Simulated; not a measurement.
# Rb2O6C6, a composed functional: a self-consistent calculation at fixed positions

Program: an electronic-structure code (development build), plane waves with its own PAW datasets. The cell matches entry 7051226 of the Crystallography Open Database, at 1.038 times its volume per atom.

## Input

Lengths are in Å, energies in eV and positions fractional. Keys for the starting density, mixing and convergence are left out.

```yaml
crystal:
  lattice:
    - [6.338561, 4.228745, 0.0]
    - [6.338561, -4.228745, 0.0]
    - [0.459412, 0.0, -3.779771]
  atoms:
    - { symbol: Rb, position: [0.66195, 0.66195, 0.9178] }
    - { symbol: Rb, position: [0.33805, 0.33805, 0.0822] }
    - { symbol: O, position: [0.3267, 0.6733, 0.5] }
    - { symbol: O, position: [0.6733, 0.3267, 0.5] }
    - { symbol: O, position: [0.3259, 0.0047, 0.7406] }
    - { symbol: O, position: [0.9953, 0.6741, 0.2594] }
    - { symbol: O, position: [0.6741, 0.9953, 0.2594] }
    - { symbol: O, position: [0.0047, 0.3259, 0.7406] }
    - { symbol: C, position: [0.1768, 0.8232, 0.5] }
    - { symbol: C, position: [0.8232, 0.1768, 0.5] }
    - { symbol: C, position: [0.1768, 0.001, 0.6286] }
    - { symbol: C, position: [0.999, 0.8232, 0.3714] }
    - { symbol: C, position: [0.8232, 0.999, 0.3714] }
    - { symbol: C, position: [0.001, 0.1768, 0.6286] }
kpoints:
  mp_grid: { grid: [3, 3, 5], shift: [0.0, 0.0, 0.5] }
magnetization:
  spin_polarized: false
scf:
  occupations: { method: fermi_dirac }
  lower_state_search: "off"
hamiltonian:
  pseudopotentials: { kind: paw }
  xc: { exchange: { pbe: 0.24, slater: 0.76 }, correlation: pbesol }
basis:
  ecutwfc: 420
```

## Result

- Free energy: -11107.2874 eV per cell, -793.3777 eV per atom (its zero depends on the PAW datasets)
- Energy extrapolated to zero smearing: -11107.2846 eV per cell
- Valence electrons: 78
- k-points at the start of the run: 16
- Spin: not polarised

Electrons near each atom are the smooth valence density's integral over a sphere (radii in Å: Rb 1.40, O 0.95, C 1.06). The spheres may overlap, only waves up to 11 Å⁻¹ are summed, and the values aren't ionic charges.

| Atom | Electrons |
|---|---|
| Rb 1 | 7.43 |
| Rb 2 | 7.43 |
| O 3 | 5.84 |
| O 4 | 5.84 |
| O 5 | 5.84 |
| O 6 | 5.84 |
| O 7 | 5.84 |
| O 8 | 5.84 |
| C 9 | 5.02 |
| C 10 | 5.02 |
| C 11 | 5.04 |
| C 12 | 5.04 |
| C 13 | 5.04 |
| C 14 | 5.04 |

Long-wave Fourier components of the smooth valence density, as its integral over the cell times exp(-iG·r), in electrons:

| h k l | d, Å | Re | Im |
|---|---|---|---|
| 0 1 0 | 7.019 | 6.22 | 0.00 |
| 1 0 0 | 7.019 | 6.22 | 0.00 |
| 1 1 0 | 6.292 | 6.61 | 0.00 |
| 1 -1 0 | 4.229 | -1.48 | 0.00 |
| 0 0 1 | 3.780 | -14.7 | 0.00 |
| 1 2 0 | 3.758 | -3.08 | 0.00 |
| 2 1 0 | 3.758 | -3.08 | 0.00 |
| 0 2 0 | 3.510 | -6.75 | 0.00 |
| 2 0 0 | 3.510 | -6.75 | 0.00 |
| 1 1 1 | 3.428 | 6.56 | 0.00 |
| 0 1 1 | 3.426 | 0.38 | 0.00 |
| 1 0 1 | 3.426 | 0.38 | 0.00 |
| 0 1 -1 | 3.238 | -14.8 | 0.00 |
| 1 0 -1 | 3.238 | -14.8 | 0.00 |

This state isn't known to be the ground state.
